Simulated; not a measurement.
# Te4Ag4, PBE: a self-consistent calculation at fixed positions

Program: an electronic-structure code (development build), plane waves with its own PAW datasets. The cell is disordered. It was generated, and needn't be a real material.

## Input

Lengths are in Å, energies in eV and positions fractional. Keys for the starting density, mixing and convergence are left out.

```yaml
crystal:
  lattice:
    - [6.272339, 0.705653, -0.342602]
    - [0.866293, 6.447733, 0.847852]
    - [-0.149309, -0.385887, 5.104259]
  atoms:
    - { symbol: Te, position: [0.927691, 0.917174, 0.14864] }
    - { symbol: Te, position: [0.96821, 0.333232, 0.948853] }
    - { symbol: Ag, position: [0.297973, 0.552633, 0.338183] }
    - { symbol: Ag, position: [0.200693, 0.127926, 0.513745] }
    - { symbol: Ag, position: [0.491243, 0.342132, 0.87341] }
    - { symbol: Ag, position: [0.450777, 0.913729, 0.08518] }
    - { symbol: Te, position: [0.693268, 0.954755, 0.619055] }
    - { symbol: Te, position: [0.811835, 0.53569, 0.417399] }
kpoints:
  mp_grid: { grid: [3, 3, 4], shift: [0.5, 0.0, 0.5] }
magnetization:
  spin_polarized: false
scf:
  occupations: { method: fermi_dirac }
  lower_state_search: "off"
hamiltonian:
  pseudopotentials: { kind: paw }
  xc: pbe
basis:
  ecutwfc: 420
```

## Result

- Free energy: -58279.1616 eV per cell, -7284.8952 eV per atom (its zero depends on the PAW datasets)
- Energy extrapolated to zero smearing: -58279.1114 eV per cell
- Valence electrons: 140
- k-points at the start of the run: 18
- Spin: not polarised

Electrons near each atom are the smooth valence density's integral over a sphere (radii in Å: Te 1.40, Ag 1.40). The spheres may overlap, only waves up to 11 Å⁻¹ are summed, and the values aren't ionic charges.

| Atom | Electrons |
|---|---|
| Te 1 | 14.07 |
| Te 2 | 14.06 |
| Ag 3 | 17.90 |
| Ag 4 | 17.93 |
| Ag 5 | 17.91 |
| Ag 6 | 17.93 |
| Te 7 | 14.08 |
| Te 8 | 14.05 |

Long-wave Fourier components of the smooth valence density, as the integral over the cell of the density times exp(-iG·r), in electrons:

| h k l | d, Å | Re | Im |
|---|---|---|---|
| 0 1 0 | 6.361 | 5.88 | -10.4 |
| 1 0 0 | 6.111 | -6.92 | -4.29 |
| 0 0 1 | 5.085 | -0.14 | -13.0 |
| 1 1 0 | 5.053 | -12.6 | -1.08 |
| 1 0 -1 | 4.131 | 2.65 | 14.2 |
| 0 1 1 | 4.125 | 29.6 | -0.85 |
| 1 -1 0 | 3.958 | 8.34 | 7.71 |
| 0 1 -1 | 3.835 | -19.8 | -8.14 |
| 1 0 1 | 3.719 | -19.6 | -3.37 |
| 1 1 -1 | 3.637 | 13.0 | 7.89 |
| 1 1 1 | 3.534 | 6.30 | -2.31 |
| 1 -1 -1 | 3.314 | -22.4 | -1.87 |
| 0 2 0 | 3.181 | 27.8 | 20.4 |
| 1 2 0 | 3.147 | -25.9 | -6.13 |

This state isn't known to be the ground state.
